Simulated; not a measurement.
# Mo2C3Er2, PBE: a self-consistent calculation at fixed positions

Program: an electronic-structure code (development build), plane waves with its own PAW datasets. The cell is strained, with displaced atoms. It was generated, and needn't be a real material.

## Input

Lengths are in Å, energies in eV and positions fractional. Keys for the starting density, mixing and convergence are left out.

```yaml
crystal:
  lattice:
    - [0.013869, 3.30055, -0.040334]
    - [5.568766, -1.626051, 0.057739]
    - [1.939598, 0.072606, -5.290409]
  atoms:
    - { symbol: Mo, position: [0.136241, 0.294743, 0.684069] }
    - { symbol: Mo, position: [0.815562, 0.711448, 0.333882] }
    - { symbol: C, position: [0.991769, 0.005055, 0.005376] }
    - { symbol: Er, position: [0.371199, 0.776571, 0.852192] }
    - { symbol: Er, position: [0.601442, 0.1984, 0.189815] }
    - { symbol: C, position: [0.739768, 0.505767, 0.76367] }
    - { symbol: C, position: [0.245493, 0.502095, 0.285233] }
kpoints:
  mp_grid: { grid: [6, 4, 4], shift: [0.0, 0.0, 0.0] }
magnetization:
  spin_polarized: false
scf:
  occupations: { method: fermi_dirac }
  lower_state_search: "off"
hamiltonian:
  pseudopotentials: { kind: paw }
  xc: pbe
basis:
  ecutwfc: 420
```

## Result

- Free energy: -34838.0709 eV per cell, -4976.8673 eV per atom (its zero depends on the PAW datasets)
- Energy extrapolated to zero smearing: -34837.5803 eV per cell
- Valence electrons: 84
- k-points at the start of the run: 52
- Spin: not polarised

Electrons near each atom are the smooth valence density's integral over a sphere (radii in Å: Mo 1.40, C 1.06, Er 1.40). The spheres may overlap, only waves up to 11 Å⁻¹ are summed, and the values aren't ionic charges.

| Atom | Electrons |
|---|---|
| Mo 1 | 13.02 |
| Mo 2 | 13.05 |
| C 3 | 4.06 |
| Er 4 | 20.30 |
| Er 5 | 20.26 |
| C 6 | 3.82 |
| C 7 | 3.92 |

Long-wave Fourier components of the smooth valence density, as its integral over the cell times exp(-iG·r), in electrons:

| h k l | d, Å | Re | Im |
|---|---|---|---|
| 0 0 1 | 5.302 | 11.0 | -1.88 |
| 0 1 0 | 5.248 | -0.13 | 0.90 |
| 0 1 1 | 4.583 | -1.88 | -0.45 |
| 0 1 -1 | 3.225 | 19.4 | 5.76 |
| 1 -1 0 | 3.148 | -11.2 | 1.93 |
| 1 0 0 | 3.148 | -11.4 | -0.47 |
| 1 0 1 | 2.868 | 11.2 | 0.98 |
| 1 -1 -1 | 2.805 | 5.23 | 0.74 |
| 0 1 2 | 2.773 | -28.2 | 4.34 |
| 0 2 1 | 2.750 | -21.8 | -0.71 |
| 0 0 2 | 2.651 | -23.1 | 5.62 |
| 0 2 0 | 2.624 | -28.3 | -3.55 |
| 1 -1 1 | 2.619 | -30.0 | 1.24 |
| 1 0 -1 | 2.570 | -30.6 | -7.00 |

This state isn't known to be the ground state.
